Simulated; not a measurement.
# MgAs2O6, a composed functional: a self-consistent calculation at fixed positions

Program: an electronic-structure code (development build), plane waves with its own PAW datasets. The cell is a known structure type with other elements put in, then strained and with its atoms displaced. It was generated, and needn't be a real material.

## Input

Lengths are in Å, energies in eV and positions fractional. Keys for the starting density, mixing and convergence are left out.

```yaml
crystal:
  lattice:
    - [4.735568, 0.064693, 0.019908]
    - [-2.311759, 4.030252, -0.066174]
    - [0.020069, -0.065443, 4.833838]
  atoms:
    - { symbol: Mg, position: [0.989105, 0.993669, 0.983292] }
    - { symbol: As, position: [0.336089, 0.660598, 0.523144] }
    - { symbol: As, position: [0.647959, 0.320837, 0.513695] }
    - { symbol: O, position: [0.643647, 0.004962, 0.307923] }
    - { symbol: O, position: [0.008881, 0.62489, 0.298272] }
    - { symbol: O, position: [0.375615, 0.383152, 0.291918] }
    - { symbol: O, position: [0.989576, 0.379019, 0.703003] }
    - { symbol: O, position: [0.381693, 0.999206, 0.715914] }
    - { symbol: O, position: [0.60979, 0.640642, 0.685021] }
kpoints:
  mp_grid: { grid: [3, 3, 2], shift: [0, 0, 0] }
magnetization:
  spin_polarized: false
scf:
  occupations: { method: fermi_dirac }
hamiltonian:
  pseudopotentials: { kind: paw }
  xc: { exchange: pbesol, correlation: pbesol, exx: { coeff: 0.357 } }
basis:
  ecutwfc: 420
```

## Result

The hybrid ran on the mesh above. Its free energy and density were then corrected to a 4×5×4 mesh, by adding the change that a PBEsol run showed between the two meshes.

- Free energy: -14960.9478 eV per cell, -1662.3275 eV per atom (its zero depends on the PAW datasets)
- Valence electrons: 76
- k-points at the start of the run: 10
- Spin: not polarised

Electrons near each atom are the smooth valence density's integral over a sphere (radii in Å: Mg 1.40, As 1.40, O 0.95). The spheres may overlap, only waves up to 11 Å⁻¹ are summed, and the values aren't ionic charges.

| Atom | Electrons |
|---|---|
| Mg 1 | 8.77 |
| As 2 | 17.83 |
| As 3 | 17.03 |
| O 4 | 5.90 |
| O 5 | 5.81 |
| O 6 | 5.91 |
| O 7 | 5.95 |
| O 8 | 6.00 |
| O 9 | 6.16 |

Long-wave Fourier components of the smooth valence density, as the integral over the cell of the density times exp(-iG·r), in electrons:

| h k l | d, Å | Re | Im |
|---|---|---|---|
| 0 0 1 | 4.832 | -25.9 | 3.44 |
| 1 0 0 | 4.140 | -9.24 | 0.17 |
| 0 1 0 | 4.060 | -7.32 | 0.17 |
| 1 -1 0 | 4.042 | -7.41 | 1.92 |
| 1 0 -1 | 3.154 | 18.9 | 1.28 |
| 0 1 -1 | 3.152 | 18.8 | -0.07 |
| 1 0 1 | 3.134 | 20.0 | -1.25 |
| 1 -1 1 | 3.133 | 16.4 | -2.02 |
| 1 -1 -1 | 3.068 | 17.4 | 0.47 |
| 0 1 1 | 3.067 | 17.1 | 0.60 |
| 0 0 2 | 2.416 | 4.23 | -2.38 |
| 1 1 0 | 2.378 | 12.9 | 2.91 |
| 2 -1 0 | 2.367 | 10.5 | 0.28 |
| 1 -2 0 | 2.322 | 13.4 | -1.86 |

This state isn't known to be the ground state.
